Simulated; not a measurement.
# Re8Sc4, PBE: a self-consistent calculation at fixed positions

Program: an electronic-structure code (development build), plane waves with its own PAW datasets. The cell is strained, with displaced atoms. It was generated, and needn't be a real material.

## Input

Lengths are in Å, energies in eV and positions fractional. Keys for the starting density, mixing and convergence are left out.

```yaml
crystal:
  lattice:
    - [5.185554, 0.007709, -0.001739]
    - [-2.586101, 4.493266, 0.004799]
    - [-0.002834, 0.007396, 8.452381]
  atoms:
    - { symbol: Re, position: [0.002803, 0.011317, 0.000794] }
    - { symbol: Re, position: [0.012131, 0.002442, 0.504479] }
    - { symbol: Sc, position: [0.317809, 0.65452, 0.064006] }
    - { symbol: Sc, position: [0.662708, 0.332519, 0.557214] }
    - { symbol: Sc, position: [0.326635, 0.675831, 0.44158] }
    - { symbol: Sc, position: [0.672234, 0.337416, 0.940401] }
    - { symbol: Re, position: [0.848152, 0.672815, 0.251904] }
    - { symbol: Re, position: [0.162048, 0.838754, 0.757035] }
    - { symbol: Re, position: [0.332886, 0.149991, 0.258262] }
    - { symbol: Re, position: [0.169694, 0.332886, 0.751542] }
    - { symbol: Re, position: [0.829882, 0.162002, 0.250384] }
    - { symbol: Re, position: [0.67545, 0.829747, 0.751499] }
kpoints:
  mp_grid: { grid: [4, 4, 2], shift: [0.5, 0.5, 0.0] }
magnetization:
  spin_polarized: false
scf:
  occupations: { method: fermi_dirac }
  lower_state_search: "off"
hamiltonian:
  pseudopotentials: { kind: paw }
  xc: pbe
basis:
  ecutwfc: 420
```

## Result

- Free energy: -95490.4972 eV per cell, -7957.5414 eV per atom (its zero depends on the PAW datasets)
- Energy extrapolated to zero smearing: -95490.3419 eV per cell
- Valence electrons: 164
- k-points at the start of the run: 16
- Spin: not polarised

Electrons near each atom are the smooth valence density's integral over a sphere (radii in Å: Re 1.40, Sc 1.40). The spheres may overlap, only waves up to 11 Å⁻¹ are summed, and the values aren't ionic charges.

| Atom | Electrons |
|---|---|
| Re 1 | 14.10 |
| Re 2 | 14.11 |
| Sc 3 | 9.71 |
| Sc 4 | 9.72 |
| Sc 5 | 9.72 |
| Sc 6 | 9.71 |
| Re 7 | 14.06 |
| Re 8 | 14.11 |
| Re 9 | 14.09 |
| Re 10 | 14.08 |
| Re 11 | 14.06 |
| Re 12 | 14.06 |

Long-wave Fourier components of the smooth valence density, as its integral over the cell times exp(-iG·r), in electrons:

| h k l | d, Å | Re | Im |
|---|---|---|---|
| 0 0 1 | 8.452 | -0.23 | -0.01 |
| 1 0 0 | 4.498 | 19.7 | -1.68 |
| 0 1 0 | 4.497 | 18.7 | -0.07 |
| 1 -1 0 | 4.487 | 16.5 | -2.38 |
| 0 0 2 | 4.226 | -19.9 | 1.89 |
| 0 1 1 | 3.973 | -8.29 | -1.32 |
| 1 0 1 | 3.971 | 8.60 | 0.63 |
| 1 0 -1 | 3.970 | -6.03 | 0.70 |
| 0 1 -1 | 3.967 | 6.26 | 0.77 |
| 1 -1 -1 | 3.965 | 8.25 | -1.66 |
| 1 -1 1 | 3.961 | -8.24 | 5.50 |
| 0 1 2 | 3.082 | -2.49 | -0.96 |
| 1 0 2 | 3.080 | -0.90 | -1.19 |
| 1 0 -2 | 3.080 | -1.92 | -0.40 |

This state isn't known to be the ground state.
